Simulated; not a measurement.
# TiF3, PBEsol +U: a self-consistent calculation at fixed positions

Program: an electronic-structure code (development build), plane waves with its own PAW datasets. The cell is a known structure type with other elements put in, at an estimated volume. It was generated, and needn't be a real material.

## Input

Lengths are in Å, energies in eV and positions fractional. Keys for the starting density, mixing and convergence are left out.

```yaml
crystal:
  lattice:
    - [3.85564764, 0.0, 0.0]
    - [0.0, 3.85564764, 0.0]
    - [0.0, 0.0, 3.85564764]
  symmetry: { detect: false, time_reversal: true }
  atoms:
    - { symbol: Ti, position: [0.0, 0.0, 0.0], spin: 1.0 }
    - { symbol: F, position: [0.5, 0.0, 0.0] }
    - { symbol: F, position: [0.0, 0.5, 0.0] }
    - { symbol: F, position: [0.0, 0.0, 0.5] }
kpoints:
  mp_grid: { grid: [5, 5, 5], shift: [0.0, 0.0, 0.0] }
magnetization:
  spin_polarized: true
scf:
  occupations: { method: gaussian, width: 0.0112 }
hamiltonian:
  pseudopotentials: { kind: paw }
  xc: pbesol
  hubbard:
    projectors: all-electron-ortho-atomic
    sites: [{ species: Ti, l: d, u_eff: 4.47 }]
basis:
  ecutwfc: 420
```

## Result

- Free energy: -4877.4430 eV per cell, -1219.3608 eV per atom (its zero depends on the PAW datasets)
- Energy extrapolated to zero smearing: -4877.4430 eV per cell
- Valence electrons: 33
- k-points at the start of the run: 63
- Spin: collinear
- Total spin moment of the cell: about 1.0 μB

Electrons near each atom are the smooth valence density's integral over a sphere (radii in Å: Ti 1.40, F 0.96). The spheres may overlap, only waves up to 11 Å⁻¹ are summed, and the values aren't ionic charges. The spin moments are the program's own, from other spheres that don't overlap.

| Atom | Electrons | Spin moment, μB |
|---|---|---|
| Ti 1 | 11.85 | 0.70 |
| F 2 | 6.80 | 0.02 |
| F 3 | 6.79 | 0.00 |
| F 4 | 6.79 | 0.00 |

Eigenvalues of the Hubbard occupation matrices (spin up; spin down):

- Ti 1 3d: 0.09 0.10 0.18 0.18 0.99; 0.07 0.08 0.08 0.17 0.17

Long-wave Fourier components of the smooth valence density, as its integral over the cell times exp(-iG·r), in electrons:

| h k l | d, Å | Re | Im |
|---|---|---|---|
| 0 0 1 | 3.856 | 14.5 | 0.00 |
| 0 1 0 | 3.856 | 14.5 | 0.00 |
| 1 0 0 | 3.856 | 14.4 | 0.00 |
| 0 1 1 | 2.726 | 1.58 | 0.00 |
| 0 1 -1 | 2.726 | 1.32 | 0.00 |
| 1 0 1 | 2.726 | 1.41 | 0.00 |
| 1 0 -1 | 2.726 | 1.41 | 0.00 |
| 1 1 0 | 2.726 | 1.41 | 0.00 |
| 1 -1 0 | 2.726 | 1.41 | 0.00 |
| 1 1 1 | 2.226 | -7.79 | 0.00 |
| 1 1 -1 | 2.226 | -7.92 | 0.00 |
| 1 -1 1 | 2.226 | -7.92 | 0.00 |
| 1 -1 -1 | 2.226 | -7.79 | 0.00 |
| 0 0 2 | 1.928 | 16.2 | 0.00 |

This state isn't known to be the ground state.
